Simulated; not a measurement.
# ZnI2, revPBE: a self-consistent calculation at fixed positions

Program: an electronic-structure code (development build), plane waves with its own PAW datasets. The system is an isolated atom, molecule or cluster in a periodic box.

## Input

Lengths are in Å, energies in eV and positions fractional. Keys for the starting density, mixing and convergence are left out.

```yaml
crystal:
  lattice:
    - [15.691595, 0.0, 0.0]
    - [0.0, 15.691595, 0.0]
    - [0.0, 0.0, 15.691595]
  atoms:
    - { symbol: Zn, position: [0.5, 0.5, 0.5] }
    - { symbol: I, position: [0.5, 0.5, 0.659668703] }
    - { symbol: I, position: [0.5, 0.5, 0.340331297] }
kpoints:
  mp_grid: { grid: [1, 1, 1], shift: [0.0, 0.0, 0.0] }
magnetization:
  spin_polarized: false
scf:
  occupations: { method: cold, width: 0.0826 }
  lower_state_search: "off"
hamiltonian:
  pseudopotentials: { kind: paw }
  xc: revpbe
basis:
  ecutwfc: 420
```

## Result

- Free energy: -18363.2119 eV per cell, -6121.0706 eV per atom (its zero depends on the PAW datasets)
- Energy extrapolated to zero smearing: -18363.2119 eV per cell
- Valence electrons: 46
- k-points at the start of the run: 1
- Spin: not polarised

Electrons near each atom are the smooth valence density's integral over a sphere (radii in Å: Zn 1.40, I 1.40). The spheres may overlap, only waves up to 11 Å⁻¹ are summed, and the values aren't ionic charges.

| Atom | Electrons |
|---|---|
| Zn 1 | 11.02 |
| I 2 | 15.08 |
| I 3 | 15.08 |

Long-wave Fourier components of the smooth valence density, as its integral over the cell times exp(-iG·r), in electrons:

| h k l | d, Å | Re | Im |
|---|---|---|---|
| 0 0 1 | 15.692 | -29.6 | 0.00 |
| 0 1 0 | 15.692 | -45.0 | 0.00 |
| 1 0 0 | 15.692 | -45.0 | 0.00 |
| 0 1 1 | 11.096 | 29.0 | 0.00 |
| 0 1 -1 | 11.096 | 29.0 | 0.00 |
| 1 0 1 | 11.096 | 29.0 | 0.00 |
| 1 0 -1 | 11.096 | 29.0 | 0.00 |
| 1 1 0 | 11.096 | 44.0 | 0.00 |
| 1 -1 0 | 11.096 | 44.0 | 0.00 |
| 1 1 1 | 9.059 | -28.4 | 0.00 |
| 1 1 -1 | 9.059 | -28.4 | 0.00 |
| 1 -1 1 | 9.059 | -28.4 | 0.00 |
| 1 -1 -1 | 9.059 | -28.4 | 0.00 |
| 0 0 2 | 7.846 | -2.21 | 0.00 |

This state isn't known to be the ground state.
